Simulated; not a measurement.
# Ca4Li2, PBE with spin-orbit coupling: a self-consistent calculation at fixed positions

Program: an electronic-structure code (development build), plane waves with its own PAW datasets. The cell is a known structure type with other elements put in, at an estimated volume, with no exact symmetry. It was generated, and needn't be a real material.

## Input

Lengths are in Å, energies in eV and positions fractional. Keys for the starting density, mixing and convergence are left out.

```yaml
crystal:
  lattice:
    - [-0.04880983, 4.47392737, 0.01428195]
    - [4.43597929, -0.04880983, 0.03910868]
    - [2.12786768, 2.18855976, -7.53037628]
  atoms:
    - { symbol: Ca, position: [0.506901, 0.995869, 0.987824] }
    - { symbol: Ca, position: [0.002145, 0.523262, 0.019298] }
    - { symbol: Ca, position: [0.342249, 0.288704, 0.367126] }
    - { symbol: Ca, position: [0.624073, 0.552575, 0.689114] }
    - { symbol: Li, position: [0.161719, 0.163436, 0.733619] }
    - { symbol: Li, position: [0.864191, 0.809882, 0.265992] }
kpoints:
  mp_grid: { grid: [4, 4, 3], shift: [0.0, 0.5, 0.5] }
magnetization:
  noncollinear: true
  spin_orbit: true
scf:
  occupations: { method: fermi_dirac }
hamiltonian:
  pseudopotentials: { kind: paw_fr }
  xc: pbe
basis:
  ecutwfc: 420
```

## Result

- Free energy: -7673.6423 eV per cell, -1278.9404 eV per atom (its zero depends on the PAW datasets)
- Energy extrapolated to zero smearing: -7673.5522 eV per cell
- Valence electrons: 46
- k-points at the start of the run: 24
- Spin: spinor wavefunctions, with every site's spin moment under 0.01 μB

Electrons near each atom are the smooth valence density's integral over a sphere (radii in Å: Ca 1.40, Li 1.40). The spheres may overlap, only waves up to 11 Å⁻¹ are summed, and the values aren't ionic charges.

| Atom | Electrons |
|---|---|
| Ca 1 | 8.65 |
| Ca 2 | 8.64 |
| Ca 3 | 8.43 |
| Ca 4 | 8.52 |
| Li 5 | 2.86 |
| Li 6 | 2.75 |

Long-wave Fourier components of the smooth valence density, as its integral over the cell times exp(-iG·r), in electrons:

| h k l | d, Å | Re | Im |
|---|---|---|---|
| 0 0 1 | 7.556 | 7.92 | 1.28 |
| 1 0 0 | 4.297 | -6.31 | -0.96 |
| 1 0 1 | 4.281 | -1.30 | -1.15 |
| 0 1 0 | 4.276 | -6.38 | -3.22 |
| 0 1 1 | 4.235 | 0.40 | 1.71 |
| 0 0 2 | 3.778 | 3.44 | 1.39 |
| 0 1 -1 | 3.358 | 5.61 | 6.92 |
| 1 0 -1 | 3.356 | 8.18 | 4.94 |
| 1 0 2 | 3.334 | 8.36 | -4.77 |
| 0 1 2 | 3.300 | 9.38 | 4.73 |
| 1 -1 0 | 3.184 | 2.79 | -5.37 |
| 1 1 1 | 3.115 | 1.78 | 5.50 |
| 1 -1 1 | 2.943 | -16.2 | 2.88 |
| 1 -1 -1 | 2.926 | -16.4 | 0.77 |

This state isn't known to be the ground state.
